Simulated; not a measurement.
# Mn10C4, PBE: a self-consistent calculation at fixed positions

Program: an electronic-structure code (development build), plane waves with its own PAW datasets. The cell is a slab in vacuum. It was generated, and needn't be a real material.

## Input

Lengths are in Å, energies in eV and positions fractional. Keys for the starting density, mixing and convergence are left out.

```yaml
crystal:
  lattice:
    - [5.036612, 0.0, 0.0]
    - [0.012841, 4.623513, 0.0]
    - [0.0, 0.0, 13.411721]
  atoms:
    - { symbol: Mn, position: [0.594408, 0.140708, 0.117721] }
    - { symbol: Mn, position: [0.05168, 0.651701, 0.378936] }
    - { symbol: Mn, position: [0.593109, 0.464969, 0.372388] }
    - { symbol: Mn, position: [0.096478, 0.948841, 0.13362] }
    - { symbol: Mn, position: [0.798516, 0.654639, 0.235454] }
    - { symbol: Mn, position: [0.893468, 0.130178, 0.271581] }
    - { symbol: Mn, position: [0.409705, 0.989799, 0.269843] }
    - { symbol: Mn, position: [0.28135, 0.450406, 0.220057] }
    - { symbol: Mn, position: [0.772083, 0.651275, 0.036669] }
    - { symbol: Mn, position: [0.25499, 0.472538, 0.041474] }
    - { symbol: C, position: [0.953275, 0.347933, 0.131439] }
    - { symbol: C, position: [0.719395, 0.852953, 0.374295] }
    - { symbol: C, position: [0.225426, 0.243346, 0.36479] }
    - { symbol: C, position: [0.485307, 0.73502, 0.145525] }
kpoints:
  mp_grid: { grid: [4, 4, 1], shift: [0.5, 0.0, 0.0] }
magnetization:
  spin_polarized: false
scf:
  occupations: { method: fermi_dirac }
  lower_state_search: "off"
hamiltonian:
  pseudopotentials: { kind: paw }
  xc: pbe
basis:
  ecutwfc: 420
```

## Result

- Free energy: -39981.6856 eV per cell, -2855.8347 eV per atom (its zero depends on the PAW datasets)
- Energy extrapolated to zero smearing: -39981.2821 eV per cell
- Valence electrons: 166
- k-points at the start of the run: 8
- Spin: not polarised

Electrons near each atom are the smooth valence density's integral over a sphere (radii in Å: Mn 1.40, C 1.06). The spheres may overlap, only waves up to 11 Å⁻¹ are summed, and the values aren't ionic charges.

| Atom | Electrons |
|---|---|
| Mn 1 | 15.05 |
| Mn 2 | 14.87 |
| Mn 3 | 14.94 |
| Mn 4 | 15.14 |
| Mn 5 | 15.57 |
| Mn 6 | 15.36 |
| Mn 7 | 15.41 |
| Mn 8 | 15.45 |
| Mn 9 | 14.59 |
| Mn 10 | 14.66 |
| C 11 | 3.95 |
| C 12 | 3.83 |
| C 13 | 3.68 |
| C 14 | 3.99 |

Long-wave Fourier components of the smooth valence density, as its integral over the cell times exp(-iG·r), in electrons:

| h k l | d, Å | Re | Im |
|---|---|---|---|
| 0 0 1 | 13.412 | 28.2 | -118 |
| 0 0 2 | 6.706 | -30.5 | -13.4 |
| 1 0 0 | 5.037 | 3.11 | 4.14 |
| 1 0 1 | 4.715 | 1.71 | -4.65 |
| 1 0 -1 | 4.715 | -3.16 | -0.77 |
| 0 1 0 | 4.623 | -17.2 | 7.84 |
| 0 0 3 | 4.471 | 17.2 | -13.3 |
| 0 1 1 | 4.371 | 1.77 | 2.09 |
| 0 1 -1 | 4.371 | -1.35 | -2.80 |
| 1 0 2 | 4.027 | -5.80 | 1.37 |
| 1 0 -2 | 4.027 | 5.63 | -0.77 |
| 0 1 2 | 3.807 | -24.0 | -6.62 |
| 0 1 -2 | 3.807 | -12.9 | 21.0 |
| 1 1 0 | 3.411 | -9.89 | 15.7 |

This state isn't known to be the ground state.
